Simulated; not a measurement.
# Co2Sb2S2, PBE: a self-consistent calculation at fixed positions

Program: an electronic-structure code (development build), plane waves with its own PAW datasets. The cell matches entry 9004093 of the Crystallography Open Database, at 0.975 times its volume per atom.

## Input

Lengths are in Å, energies in eV and positions fractional. Keys for the starting density, mixing and convergence are left out.

```yaml
crystal:
  lattice:
    - [4.832222, 0.0, 0.0]
    - [0.0, 5.803029, 0.0]
    - [0.0, 0.0, 3.577808]
  atoms:
    - { symbol: Co, position: [0.2806, 0.0, 0.0] }
    - { symbol: Co, position: [0.7194, 0.5, 0.5] }
    - { symbol: Sb, position: [0.0412, 0.374, 0.0] }
    - { symbol: Sb, position: [0.9588, 0.874, 0.5] }
    - { symbol: S, position: [0.454, 0.6337, 0.0] }
    - { symbol: S, position: [0.546, 0.1337, 0.5] }
kpoints:
  mp_grid: { grid: [4, 3, 5], shift: [0.5, 0.0, 0.5] }
magnetization:
  spin_polarized: false
scf:
  occupations: { method: gaussian, width: 0.1092 }
  lower_state_search: "off"
hamiltonian:
  pseudopotentials: { kind: paw }
  xc: pbe
basis:
  ecutwfc: 420
```

## Result

- Free energy: -25027.4538 eV per cell, -4171.2423 eV per atom (its zero depends on the PAW datasets)
- Energy extrapolated to zero smearing: -25027.4503 eV per cell
- Valence electrons: 76
- k-points at the start of the run: 12
- Spin: not polarised

Electrons near each atom are the smooth valence density's integral over a sphere (radii in Å: Co 1.39, Sb 1.40, S 1.32). The spheres may overlap, only waves up to 11 Å⁻¹ are summed, and the values aren't ionic charges.

| Atom | Electrons |
|---|---|
| Co 1 | 17.18 |
| Co 2 | 17.18 |
| Sb 3 | 13.28 |
| Sb 4 | 13.28 |
| S 5 | 5.47 |
| S 6 | 5.47 |

Long-wave Fourier components of the smooth valence density, as its integral over the cell times exp(-iG·r), in electrons:

| h k l | d, Å | Re | Im |
|---|---|---|---|
| 1 0 0 | 4.832 | 8.88 | 0.00 |
| 1 1 0 | 3.713 | -2.29 | -22.3 |
| 1 -1 0 | 3.713 | 2.29 | -22.3 |
| 0 1 1 | 3.046 | 9.35 | -8.83 |
| 0 1 -1 | 3.046 | 9.35 | -8.83 |
| 0 2 0 | 2.901 | 24.1 | 12.3 |
| 1 0 1 | 2.875 | 0.00 | -30.1 |
| 1 0 -1 | 2.875 | 0.00 | -30.1 |
| 1 1 1 | 2.576 | -12.4 | -13.3 |
| 1 1 -1 | 2.576 | -12.4 | -13.3 |
| 1 -1 1 | 2.576 | -12.4 | 13.3 |
| 1 -1 -1 | 2.576 | -12.4 | 13.3 |
| 1 2 0 | 2.487 | -4.04 | 17.8 |
| 1 -2 0 | 2.487 | -4.04 | -17.8 |

This state isn't known to be the ground state.
